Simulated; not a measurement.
# CoSe4SnHg2, a composed functional: a self-consistent calculation at fixed positions

Program: an electronic-structure code (development build), plane waves with its own PAW datasets. The cell is a known structure type with other elements put in, at an estimated volume. It was generated, and needn't be a real material.

## Input

Lengths are in Å, energies in eV and positions fractional. Keys for the starting density, mixing and convergence are left out.

```yaml
crystal:
  lattice:
    - [0.0, 6.005307, 0.0]
    - [6.005307, 0.0, 0.0]
    - [3.002654, 3.002654, -5.994393]
  atoms:
    - { symbol: Co, position: [0.0, 0.0, 0.0] }
    - { symbol: Se, position: [0.3702, 0.3702, 0.7384] }
    - { symbol: Se, position: [0.6298, 0.1086, 0.2616] }
    - { symbol: Se, position: [0.8914, 0.8914, 0.7384] }
    - { symbol: Se, position: [0.1086, 0.6298, 0.2616] }
    - { symbol: Sn, position: [0.5, 0.5, 0.0] }
    - { symbol: Hg, position: [0.75, 0.25, 0.5] }
    - { symbol: Hg, position: [0.25, 0.75, 0.5] }
kpoints:
  mp_grid: { grid: [2, 2, 2], shift: [0, 0, 0] }
magnetization:
  spin_polarized: false
scf:
  occupations: { method: fermi_dirac, width: 0.0166 }
hamiltonian:
  pseudopotentials: { kind: paw }
  xc: { preset: r2scan0, exx: 0.054 }
basis:
  ecutwfc: 500
```

## Result

The hybrid ran on the mesh above. Its free energy and density were then corrected to a 4×4×3 mesh, by adding the change that an r2SCAN run showed between the two meshes.

- Free energy: -60734.8509 eV per cell, -7591.8564 eV per atom (its zero depends on the PAW datasets)
- Valence electrons: 135
- k-points at the start of the run: 4
- Spin: not polarised

Electrons near each atom are the smooth valence density's integral over a sphere (radii in Å: Co 1.39, Se 1.40, Sn 1.40, Hg 1.40). The spheres may overlap, only waves up to 11 Å⁻¹ are summed, and the values aren't ionic charges.

| Atom | Electrons |
|---|---|
| Co 1 | 16.26 |
| Se 2 | 15.13 |
| Se 3 | 15.13 |
| Se 4 | 15.13 |
| Se 5 | 15.13 |
| Sn 6 | 12.14 |
| Hg 7 | 18.75 |
| Hg 8 | 18.75 |

Long-wave Fourier components of the smooth valence density, as its integral over the cell times exp(-iG·r), in electrons:

| h k l | d, Å | Re | Im |
|---|---|---|---|
| 0 0 1 | 5.994 | -11.8 | 0.00 |
| 0 1 0 | 5.369 | 6.51 | 0.00 |
| 1 0 0 | 5.369 | 6.51 | 0.00 |
| 0 1 1 | 5.369 | 6.51 | 0.00 |
| 1 0 1 | 5.369 | 6.51 | 0.00 |
| 1 -1 0 | 4.246 | -6.12 | 0.00 |
| 1 1 1 | 4.246 | -6.13 | 0.00 |
| 1 -1 1 | 3.465 | 50.2 | 47.1 |
| 1 -1 -1 | 3.465 | 50.2 | -47.1 |
| 1 1 0 | 3.465 | 50.2 | 47.1 |
| 1 1 2 | 3.465 | 50.2 | -47.1 |
| 0 1 -1 | 3.327 | 2.07 | 0.00 |
| 1 0 -1 | 3.327 | 2.07 | 0.00 |
| 0 1 2 | 3.327 | 2.07 | 0.00 |

This state isn't known to be the ground state.
